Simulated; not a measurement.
# Rb2Ti2O5, r2SCAN: a self-consistent calculation at fixed positions

Program: an electronic-structure code (development build), plane waves with its own PAW datasets. The cell is disordered. It was generated, and needn't be a real material.

## Input

Lengths are in Å, energies in eV and positions fractional. Keys for the starting density, mixing and convergence are left out.

```yaml
crystal:
  lattice:
    - [4.826307, -0.403813, -0.776462]
    - [0.267017, 6.011919, -0.744921]
    - [0.301801, -0.505262, 5.517035]
  atoms:
    - { symbol: Rb, position: [0.417085, 0.313058, 0.905082] }
    - { symbol: Rb, position: [0.098826, 0.838888, 0.083562] }
    - { symbol: Ti, position: [0.091278, 0.447522, 0.416751] }
    - { symbol: Ti, position: [0.640749, 0.119659, 0.380665] }
    - { symbol: O, position: [0.845603, 0.067435, 0.771896] }
    - { symbol: O, position: [0.591022, 0.878317, 0.87882] }
    - { symbol: O, position: [0.713131, 0.613237, 0.259936] }
    - { symbol: O, position: [0.257134, 0.84518, 0.637763] }
    - { symbol: O, position: [0.072206, 0.060666, 0.549353] }
kpoints:
  mp_grid: { grid: [4, 3, 4], shift: [0.0, 0.0, 0.5] }
magnetization:
  spin_polarized: false
scf:
  occupations: { method: fermi_dirac }
  lower_state_search: "off"
hamiltonian:
  pseudopotentials: { kind: paw }
  xc: r2scan
basis:
  ecutwfc: 500
```

## Result

- Free energy: -14393.2190 eV per cell, -1599.2466 eV per atom (its zero depends on the PAW datasets)
- Energy extrapolated to zero smearing: -14393.0793 eV per cell
- Valence electrons: 72
- k-points at the start of the run: 24
- Spin: not polarised

Electrons near each atom are the smooth valence density's integral over a sphere (radii in Å: Rb 1.40, Ti 1.40, O 0.95). The spheres may overlap, only waves up to 11 Å⁻¹ are summed, and the values aren't ionic charges.

| Atom | Electrons |
|---|---|
| Rb 1 | 7.56 |
| Rb 2 | 7.57 |
| Ti 3 | 10.39 |
| Ti 4 | 10.40 |
| O 5 | 5.41 |
| O 6 | 5.37 |
| O 7 | 5.43 |
| O 8 | 5.38 |
| O 9 | 5.48 |

Long-wave Fourier components of the smooth valence density, as the integral over the cell of the density times exp(-iG·r), in electrons:

| h k l | d, Å | Re | Im |
|---|---|---|---|
| 0 1 0 | 5.924 | 12.0 | -2.79 |
| 0 0 1 | 5.396 | -8.64 | -1.76 |
| 1 0 0 | 4.878 | 3.37 | 0.44 |
| 0 1 -1 | 4.494 | 0.31 | -3.94 |
| 1 -1 0 | 3.842 | -4.90 | 2.70 |
| 1 0 -1 | 3.819 | -14.5 | 4.25 |
| 1 1 0 | 3.694 | 0.99 | 7.66 |
| 0 1 1 | 3.623 | 0.47 | 19.0 |
| 1 0 1 | 3.447 | -3.35 | -0.33 |
| 1 1 -1 | 3.400 | -0.16 | -4.38 |
| 1 -1 1 | 3.218 | 4.17 | -2.00 |
| 1 -1 -1 | 3.049 | 14.4 | -9.83 |
| 0 2 0 | 2.962 | 6.17 | 1.65 |
| 0 2 -1 | 2.867 | -1.56 | 11.8 |

This state isn't known to be the ground state.
